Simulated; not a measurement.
# Fe2C2F6, r2SCAN: a self-consistent calculation at fixed positions

Program: an electronic-structure code (development build), plane waves with its own PAW datasets. The cell is a known structure type with other elements put in, at an estimated volume. It was generated, and needn't be a real material.

## Input

Lengths are in Å, energies in eV and positions fractional. Keys for the starting density, mixing and convergence are left out.

```yaml
crystal:
  lattice:
    - [4.639405, 0.0, 0.0]
    - [-2.319702, 4.017844, 0.0]
    - [-2.319702, 1.339281, 4.453029]
  atoms:
    - { symbol: Fe, position: [0.0, 0.0, 0.0] }
    - { symbol: Fe, position: [0.5, 0.5, 0.5] }
    - { symbol: C, position: [0.25, 0.75, 0.75] }
    - { symbol: C, position: [0.75, 0.25, 0.25] }
    - { symbol: F, position: [0.5386, 0.75, 0.75] }
    - { symbol: F, position: [0.25, 0.0386, 0.75] }
    - { symbol: F, position: [0.9614, 0.4614, 0.75] }
    - { symbol: F, position: [0.4614, 0.25, 0.25] }
    - { symbol: F, position: [0.75, 0.9614, 0.25] }
    - { symbol: F, position: [0.0386, 0.5386, 0.25] }
kpoints:
  mp_grid: { grid: [5, 5, 4], shift: [0.5, 0.5, 0.0] }
magnetization:
  spin_polarized: false
scf:
  occupations: { method: gaussian, width: 0.0459 }
  lower_state_search: "off"
hamiltonian:
  pseudopotentials: { kind: paw }
  xc: r2scan
basis:
  ecutwfc: 500
```

## Result

- Free energy: -14306.7925 eV per cell, -1430.6793 eV per atom (its zero depends on the PAW datasets)
- Energy extrapolated to zero smearing: -14306.7863 eV per cell
- Valence electrons: 82
- k-points at the start of the run: 33
- Spin: not polarised

Electrons near each atom are the smooth valence density's integral over a sphere (radii in Å: Fe 1.40, C 1.06, F 0.96). The spheres may overlap, only waves up to 11 Å⁻¹ are summed, and the values aren't ionic charges.

| Atom | Electrons |
|---|---|
| Fe 1 | 16.16 |
| Fe 2 | 16.16 |
| C 3 | 5.63 |
| C 4 | 5.63 |
| F 5 | 6.97 |
| F 6 | 6.97 |
| F 7 | 6.97 |
| F 8 | 6.97 |
| F 9 | 6.97 |
| F 10 | 6.97 |

Long-wave Fourier components of the smooth valence density, as its integral over the cell times exp(-iG·r), in electrons:

| h k l | d, Å | Re | Im |
|---|---|---|---|
| 1 0 -1 | 3.443 | 13.8 | 0.00 |
| 0 1 1 | 3.443 | 13.8 | 0.00 |
| 1 -1 0 | 3.443 | 13.8 | 0.00 |
| 0 1 -1 | 2.568 | 29.3 | 0.00 |
| 1 0 1 | 2.568 | 29.3 | 0.00 |
| 1 -1 -2 | 2.568 | 29.3 | 0.00 |
| 1 1 0 | 2.320 | 10.6 | 0.00 |
| 2 -1 -1 | 2.320 | 10.6 | 0.00 |
| 1 -2 -1 | 2.320 | 10.6 | 0.00 |
| 0 0 2 | 2.227 | -9.31 | 0.00 |
| 1 1 1 | 2.057 | 19.7 | 0.00 |
| 1 1 -1 | 2.057 | -19.7 | 0.00 |
| 1 -2 0 | 2.057 | 19.7 | 0.00 |
| 2 -1 0 | 2.057 | -19.7 | 0.00 |

This state isn't known to be the ground state.
